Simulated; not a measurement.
# Ce4N2Cl6, PBE: a self-consistent calculation at fixed positions

Program: an electronic-structure code (development build), plane waves with its own PAW datasets. The cell is strained, with displaced atoms. It was generated, and needn't be a real material.

## Input

Lengths are in Å, energies in eV and positions fractional. Keys for the starting density, mixing and convergence are left out.

```yaml
crystal:
  lattice:
    - [-0.02, 0.108008, 6.460754]
    - [6.559403, -3.477288, 3.147615]
    - [6.692849, 3.70124, -3.191925]
  atoms:
    - { symbol: Ce, position: [0.169495, 0.895912, 0.281715] }
    - { symbol: Ce, position: [0.836274, 0.064965, 0.747975] }
    - { symbol: Ce, position: [0.336447, 0.239212, 0.942459] }
    - { symbol: Ce, position: [0.674916, 0.718474, 0.08232] }
    - { symbol: "N", position: [0.243419, 0.014573, 0.003591] }
    - { symbol: "N", position: [0.801209, 0.988914, 0.000678] }
    - { symbol: Cl, position: [0.735576, 0.505443, 0.506797] }
    - { symbol: Cl, position: [0.258644, 0.506086, 0.491955] }
    - { symbol: Cl, position: [0.292459, 0.006281, 0.595394] }
    - { symbol: Cl, position: [0.700493, 0.995442, 0.401133] }
    - { symbol: Cl, position: [0.175199, 0.619436, 0.981018] }
    - { symbol: Cl, position: [0.85228, 0.356223, 0.040756] }
kpoints:
  mp_grid: { grid: [4, 3, 3], shift: [0.0, 0.0, 0.5] }
magnetization:
  spin_polarized: false
scf:
  occupations: { method: fermi_dirac }
  lower_state_search: "off"
hamiltonian:
  pseudopotentials: { kind: paw }
  xc: pbe
basis:
  ecutwfc: 420
```

## Result

- Free energy: -33570.4864 eV per cell, -2797.5405 eV per atom (its zero depends on the PAW datasets)
- Energy extrapolated to zero smearing: -33569.8531 eV per cell
- Valence electrons: 100
- k-points at the start of the run: 19
- Spin: not polarised

Electrons near each atom are the smooth valence density's integral over a sphere (radii in Å: Ce 1.40, N 1.02, Cl 1.28). The spheres may overlap, only waves up to 11 Å⁻¹ are summed, and the values aren't ionic charges.

| Atom | Electrons |
|---|---|
| Ce 1 | 9.37 |
| Ce 2 | 9.44 |
| Ce 3 | 9.44 |
| Ce 4 | 9.24 |
| N 5 | 4.89 |
| N 6 | 4.91 |
| Cl 7 | 6.22 |
| Cl 8 | 6.24 |
| Cl 9 | 6.20 |
| Cl 10 | 6.21 |
| Cl 11 | 6.23 |
| Cl 12 | 6.23 |

Long-wave Fourier components of the smooth valence density, as its integral over the cell times exp(-iG·r), in electrons:

| h k l | d, Å | Re | Im |
|---|---|---|---|
| 0 1 1 | 6.623 | 16.9 | -0.19 |
| 0 0 1 | 6.470 | 14.3 | -2.25 |
| 0 1 0 | 6.294 | 16.1 | 1.42 |
| 1 0 -1 | 5.822 | 3.65 | 0.12 |
| 1 1 0 | 5.788 | 1.75 | -0.08 |
| 1 0 0 | 4.914 | 3.75 | -0.69 |
| 1 1 -1 | 4.753 | -0.68 | -0.05 |
| 1 1 1 | 3.978 | -11.8 | -0.28 |
| 1 -1 -1 | 3.916 | 10.3 | -0.96 |
| 1 0 -2 | 3.911 | -12.0 | -3.09 |
| 0 1 2 | 3.831 | -9.05 | 1.05 |
| 1 2 0 | 3.814 | 7.61 | 4.02 |
| 0 2 1 | 3.722 | -8.42 | -0.17 |
| 1 -1 -2 | 3.657 | 4.02 | -0.11 |

This state isn't known to be the ground state.
